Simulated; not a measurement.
# Mg2Ti4N10, PBE: a self-consistent calculation at fixed positions

Program: an electronic-structure code (development build), plane waves with its own PAW datasets. The cell is a known structure type with other elements put in, then strained and with its atoms displaced. It was generated, and needn't be a real material.

## Input

Lengths are in Å, energies in eV and positions fractional. Keys for the starting density, mixing and convergence are left out.

```yaml
crystal:
  lattice:
    - [3.977142, -0.037, 0.024745]
    - [2.036626, -5.054195, -0.09265]
    - [-0.066008, -0.215702, -10.144974]
  atoms:
    - { symbol: Mg, position: [0.20131, 0.605677, 0.745383] }
    - { symbol: Mg, position: [0.808495, 0.38854, 0.242218] }
    - { symbol: Ti, position: [0.134937, 0.730844, 0.432054], spin: 1.0 }
    - { symbol: Ti, position: [0.851551, 0.267958, 0.930234], spin: 1.0 }
    - { symbol: Ti, position: [0.870869, 0.2703, 0.566359], spin: 1.0 }
    - { symbol: Ti, position: [0.139669, 0.733269, 0.063248], spin: 1.0 }
    - { symbol: "N", position: [0.790025, 0.445754, 0.74889] }
    - { symbol: "N", position: [0.22178, 0.557681, 0.247801] }
    - { symbol: "N", position: [0.048951, 0.908384, 0.884435] }
    - { symbol: "N", position: [0.948859, 0.099384, 0.390971] }
    - { symbol: "N", position: [0.941642, 0.096883, 0.119797] }
    - { symbol: "N", position: [0.048751, 0.906196, 0.615257] }
    - { symbol: "N", position: [0.304133, 0.383551, 0.929412] }
    - { symbol: "N", position: [0.674749, 0.626255, 0.433123] }
    - { symbol: "N", position: [0.700443, 0.623959, 0.065121] }
    - { symbol: "N", position: [0.309891, 0.375983, 0.562196] }
kpoints:
  mp_grid: { grid: [5, 4, 2], shift: [0.0, 0.5, 0.0] }
magnetization:
  spin_polarized: true
scf:
  occupations: { method: cold, width: 0.0931 }
hamiltonian:
  pseudopotentials: { kind: paw }
  xc: pbe
basis:
  ecutwfc: 420
```

## Result

- Free energy: -17685.0536 eV per cell, -1105.3159 eV per atom (its zero depends on the PAW datasets)
- Energy extrapolated to zero smearing: -17685.0542 eV per cell
- Valence electrons: 118
- k-points at the start of the run: 20
- Spin: collinear
- Total spin moment of the cell: about 1.5 μB

Electrons near each atom are the smooth valence density's integral over a sphere (radii in Å: Mg 1.40, Ti 1.40, N 1.02). The spheres may overlap, only waves up to 11 Å⁻¹ are summed, and the values aren't ionic charges. The spin moments are the program's own, from other spheres that don't overlap.

| Atom | Electrons | Spin moment, μB |
|---|---|---|
| Mg 1 | 9.71 | 0.00 |
| Mg 2 | 9.72 | 0.00 |
| Ti 3 | 11.66 | -0.05 |
| Ti 4 | 11.68 | 0.04 |
| Ti 5 | 11.74 | -0.05 |
| Ti 6 | 11.68 | 0.04 |
| N 7 | 4.73 | 0.10 |
| N 8 | 4.70 | 0.14 |
| N 9 | 4.74 | -0.25 |
| N 10 | 4.75 | 0.53 |
| N 11 | 4.70 | -0.32 |
| N 12 | 4.74 | 0.55 |
| N 13 | 4.68 | -0.40 |
| N 14 | 4.68 | 0.59 |
| N 15 | 4.68 | -0.35 |
| N 16 | 4.71 | 0.55 |

Long-wave Fourier components of the smooth valence density, as its integral over the cell times exp(-iG·r), in electrons:

| h k l | d, Å | Re | Im |
|---|---|---|---|
| 0 0 1 | 10.138 | -0.04 | 0.40 |
| 0 0 2 | 5.069 | 14.0 | -0.56 |
| 0 1 0 | 5.032 | -23.9 | -0.20 |
| 0 1 1 | 4.585 | 5.83 | -0.16 |
| 0 1 -1 | 4.433 | -5.89 | 0.37 |
| 1 1 0 | 3.723 | 38.1 | -0.04 |
| 1 0 0 | 3.674 | 37.2 | 0.02 |
| 0 1 2 | 3.649 | 10.6 | 1.22 |
| 1 1 1 | 3.498 | -4.89 | 0.38 |
| 0 1 -2 | 3.498 | 10.8 | -0.12 |
| 1 1 -1 | 3.491 | 5.94 | 0.39 |
| 1 0 -1 | 3.485 | -5.99 | 1.00 |
| 1 0 1 | 3.424 | 5.37 | 1.24 |
| 0 0 3 | 3.379 | -1.47 | 0.14 |

This state isn't known to be the ground state.
